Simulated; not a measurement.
# HfGe6Ru6, PBE: a self-consistent calculation at fixed positions

Program: an electronic-structure code (development build), plane waves with its own PAW datasets. The cell is disordered. It was generated, and needn't be a real material.

## Input

Lengths are in Å, energies in eV and positions fractional. Keys for the starting density, mixing and convergence are left out.

```yaml
crystal:
  lattice:
    - [6.639422, 0.382049, -0.647273]
    - [-0.671191, 5.291607, -1.368303]
    - [0.525365, 0.223242, 5.656213]
  atoms:
    - { symbol: Hf, position: [0.383462, 0.051088, 0.298188] }
    - { symbol: Ge, position: [0.495996, 0.533982, 0.466537] }
    - { symbol: Ge, position: [0.734643, 0.221521, 0.169156] }
    - { symbol: Ge, position: [0.180873, 0.655792, 0.584562] }
    - { symbol: Ge, position: [0.352227, 0.010958, 0.812822] }
    - { symbol: Ge, position: [0.98328, 0.16274, 0.798384] }
    - { symbol: Ge, position: [0.01026, 0.264954, 0.428621] }
    - { symbol: Ru, position: [0.065269, 0.823955, 0.996542] }
    - { symbol: Ru, position: [0.640756, 0.252412, 0.69045] }
    - { symbol: Ru, position: [0.19663, 0.422939, 0.117077] }
    - { symbol: Ru, position: [0.729678, 0.81481, 0.751452] }
    - { symbol: Ru, position: [0.881323, 0.646339, 0.328948] }
    - { symbol: Ru, position: [0.555088, 0.604878, 0.063389] }
kpoints:
  mp_grid: { grid: [3, 4, 3], shift: [0.0, 0.5, 0.0] }
magnetization:
  spin_polarized: false
scf:
  occupations: { method: fermi_dirac }
  lower_state_search: "off"
hamiltonian:
  pseudopotentials: { kind: paw }
  xc: pbe
basis:
  ecutwfc: 420
```

## Result

- Free energy: -76757.4715 eV per cell, -5904.4209 eV per atom (its zero depends on the PAW datasets)
- Energy extrapolated to zero smearing: -76757.2655 eV per cell
- Valence electrons: 206
- k-points at the start of the run: 18
- Spin: not polarised

Electrons near each atom are the smooth valence density's integral over a sphere (radii in Å: Hf 1.40, Ge 1.40, Ru 1.40). The spheres may overlap, only waves up to 11 Å⁻¹ are summed, and the values aren't ionic charges.

| Atom | Electrons |
|---|---|
| Hf 1 | 24.12 |
| Ge 2 | 13.57 |
| Ge 3 | 13.29 |
| Ge 4 | 13.54 |
| Ge 5 | 13.36 |
| Ge 6 | 13.52 |
| Ge 7 | 13.52 |
| Ru 8 | 15.37 |
| Ru 9 | 15.36 |
| Ru 10 | 15.37 |
| Ru 11 | 15.32 |
| Ru 12 | 15.39 |
| Ru 13 | 15.27 |

Long-wave Fourier components of the smooth valence density, as its integral over the cell times exp(-iG·r), in electrons:

| h k l | d, Å | Re | Im |
|---|---|---|---|
| 1 0 0 | 6.675 | -4.43 | -4.04 |
| 0 0 1 | 5.544 | -1.07 | -10.8 |
| 0 1 0 | 5.366 | 2.48 | -6.05 |
| 0 1 -1 | 4.368 | 18.4 | -10.9 |
| 1 0 -1 | 4.290 | 14.9 | -6.13 |
| 1 -1 0 | 4.274 | -6.93 | -10.9 |
| 1 0 1 | 4.240 | -7.24 | 4.67 |
| 1 1 0 | 4.096 | -0.67 | -7.32 |
| 1 -1 1 | 3.700 | -1.20 | 5.25 |
| 1 1 -1 | 3.612 | 11.6 | -17.3 |
| 0 1 1 | 3.490 | 2.86 | 21.2 |
| 2 0 0 | 3.338 | 8.49 | -3.82 |
| 1 -1 -1 | 3.139 | 20.0 | -5.98 |
| 1 1 1 | 3.048 | 0.30 | 19.3 |

This state isn't known to be the ground state.
